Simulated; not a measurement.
# Sn6Ti10, r2SCAN: a self-consistent calculation at fixed positions

Program: an electronic-structure code (development build), plane waves with its own PAW datasets. The cell is strained, with displaced atoms. It was generated, and needn't be a real material.

## Input

Lengths are in Å, energies in eV and positions fractional. Keys for the starting density, mixing and convergence are left out.

```yaml
crystal:
  lattice:
    - [7.939051, -0.013622, -0.032446]
    - [-3.981322, 6.861982, 0.041007]
    - [-0.021985, 0.019392, 5.387505]
  atoms:
    - { symbol: Sn, position: [0.594931, 0.00323, 0.25596] }
    - { symbol: Sn, position: [0.60095, 0.600408, 0.72278] }
    - { symbol: Sn, position: [0.01018, 0.600629, 0.247902] }
    - { symbol: Sn, position: [0.408116, 0.007321, 0.731015] }
    - { symbol: Sn, position: [0.402283, 0.391809, 0.242454] }
    - { symbol: Sn, position: [0.012569, 0.409433, 0.758529] }
    - { symbol: Ti, position: [0.328718, 0.668582, 0.01594] }
    - { symbol: Ti, position: [0.664993, 0.338476, 0.506304] }
    - { symbol: Ti, position: [0.662043, 0.32904, 0.000147] }
    - { symbol: Ti, position: [0.329413, 0.657945, 0.482748] }
    - { symbol: Ti, position: [0.225945, 0.994725, 0.242373] }
    - { symbol: Ti, position: [0.240383, 0.236577, 0.770185] }
    - { symbol: Ti, position: [0.000125, 0.229569, 0.259063] }
    - { symbol: Ti, position: [0.763273, 0.003387, 0.752354] }
    - { symbol: Ti, position: [0.751317, 0.767092, 0.246702] }
    - { symbol: Ti, position: [0.992854, 0.783406, 0.759644] }
kpoints:
  mp_grid: { grid: [3, 3, 4], shift: [0.0, 0.0, 0.5] }
magnetization:
  spin_polarized: false
scf:
  occupations: { method: fermi_dirac, width: 0.0162 }
  lower_state_search: "off"
hamiltonian:
  pseudopotentials: { kind: paw }
  xc: r2scan
basis:
  ecutwfc: 500
```

## Result

- Free energy: -61280.7402 eV per cell, -3830.0463 eV per atom (its zero depends on the PAW datasets)
- Energy extrapolated to zero smearing: -61280.7323 eV per cell
- Valence electrons: 204
- k-points at the start of the run: 18
- Spin: not polarised

Electrons near each atom are the smooth valence density's integral over a sphere (radii in Å: Sn 1.40, Ti 1.40). The spheres may overlap, only waves up to 11 Å⁻¹ are summed, and the values aren't ionic charges.

| Atom | Electrons |
|---|---|
| Sn 1 | 12.68 |
| Sn 2 | 12.67 |
| Sn 3 | 12.66 |
| Sn 4 | 12.65 |
| Sn 5 | 12.69 |
| Sn 6 | 12.63 |
| Ti 7 | 11.11 |
| Ti 8 | 11.12 |
| Ti 9 | 11.07 |
| Ti 10 | 11.15 |
| Ti 11 | 10.75 |
| Ti 12 | 10.75 |
| Ti 13 | 10.70 |
| Ti 14 | 10.71 |
| Ti 15 | 10.71 |
| Ti 16 | 10.68 |

Long-wave Fourier components of the smooth valence density, as its integral over the cell times exp(-iG·r), in electrons:

| h k l | d, Å | Re | Im |
|---|---|---|---|
| 1 -1 0 | 6.880 | -9.80 | 0.29 |
| 1 0 0 | 6.860 | -12.7 | -1.30 |
| 0 1 0 | 6.855 | -10.2 | -0.91 |
| 0 0 1 | 5.387 | -0.28 | -2.04 |
| 1 -1 -1 | 4.264 | -1.89 | -2.89 |
| 0 1 1 | 4.251 | 2.61 | -0.66 |
| 1 0 -1 | 4.244 | 5.95 | -3.04 |
| 1 0 1 | 4.230 | 0.36 | -1.56 |
| 0 1 -1 | 4.221 | -1.46 | -2.07 |
| 1 -1 1 | 4.220 | 2.03 | 1.33 |
| 2 -1 0 | 3.969 | -3.88 | 3.24 |
| 1 -2 0 | 3.966 | -1.85 | -1.47 |
| 1 1 0 | 3.955 | -4.53 | 3.49 |
| 2 -2 0 | 3.440 | -0.36 | -3.48 |

This state isn't known to be the ground state.
